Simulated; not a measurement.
# O3PbTi, r2SCAN with spin-orbit coupling: a self-consistent calculation at fixed positions

Program: an electronic-structure code (development build), plane waves with its own PAW datasets. The cell is strained, with displaced atoms. It was generated, and needn't be a real material.

## Input

Lengths are in Å, energies in eV and positions fractional. Keys for the starting density, mixing and convergence are left out.

```yaml
crystal:
  lattice:
    - [3.87749792, -0.01879716, -0.02389062]
    - [-0.01879716, 3.86842635, 0.00879429]
    - [-0.02530366, 0.00931444, 4.11850785]
  atoms:
    - { symbol: O, position: [0.51882585, 0.00222683, 0.62659781] }
    - { symbol: O, position: [0.00581542, 0.52341175, 0.5963176] }
    - { symbol: O, position: [0.52461107, 0.49496377, 0.12733529] }
    - { symbol: Pb, position: [0.01983874, 0.00991301, 0.97986258] }
    - { symbol: Ti, position: [0.51404254, 0.48893603, 0.51594912], spin: 1, spin_axis: [-0.00614, 0.00226, 0.99998] }
kpoints:
  mp_grid: { grid: [5, 5, 5], shift: [0.0, 0.0, 0.0] }
magnetization:
  noncollinear: true
  spin_orbit: true
scf:
  occupations: { method: methfessel_paxton, width: 0.0542 }
hamiltonian:
  pseudopotentials: { kind: paw_fr }
  xc: r2scan
basis:
  ecutwfc: 500
```

## Result

- Free energy: -16100.8846 eV per cell, -3220.1769 eV per atom (its zero depends on the PAW datasets)
- Energy extrapolated to zero smearing: -16100.8846 eV per cell
- Valence electrons: 44
- k-points at the start of the run: 125
- Spin: spinor wavefunctions, with every site's spin moment under 0.01 μB

Electrons near each atom are the smooth valence density's integral over a sphere (radii in Å: O 0.95, Pb 1.40, Ti 1.40). The spheres may overlap, only waves up to 11 Å⁻¹ are summed, and the values aren't ionic charges.

| Atom | Electrons |
|---|---|
| O 1 | 5.77 |
| O 2 | 5.76 |
| O 3 | 5.87 |
| Pb 4 | 11.89 |
| Ti 5 | 12.68 |

Long-wave Fourier components of the smooth valence density, as the integral over the cell of the density times exp(-iG·r), in electrons:

| h k l | d, Å | Re | Im |
|---|---|---|---|
| 0 0 1 | 4.118 | -3.53 | 4.98 |
| 1 0 0 | 3.877 | -4.27 | 0.81 |
| 0 1 0 | 3.868 | -4.27 | -0.65 |
| 1 0 -1 | 2.840 | 9.98 | -3.88 |
| 0 1 1 | 2.826 | 10.9 | 3.40 |
| 0 1 -1 | 2.813 | 11.5 | -4.46 |
| 1 0 1 | 2.806 | 10.3 | 1.38 |
| 1 -1 0 | 2.752 | 9.09 | -2.31 |
| 1 1 0 | 2.725 | 9.08 | -0.56 |
| 1 -1 -1 | 2.301 | 8.17 | 6.21 |
| 1 1 -1 | 2.279 | 8.41 | 3.91 |
| 1 -1 1 | 2.276 | 7.27 | -5.82 |
| 1 1 1 | 2.267 | 6.54 | -8.00 |
| 0 0 2 | 2.059 | 10.1 | -9.26 |

This state isn't known to be the ground state.
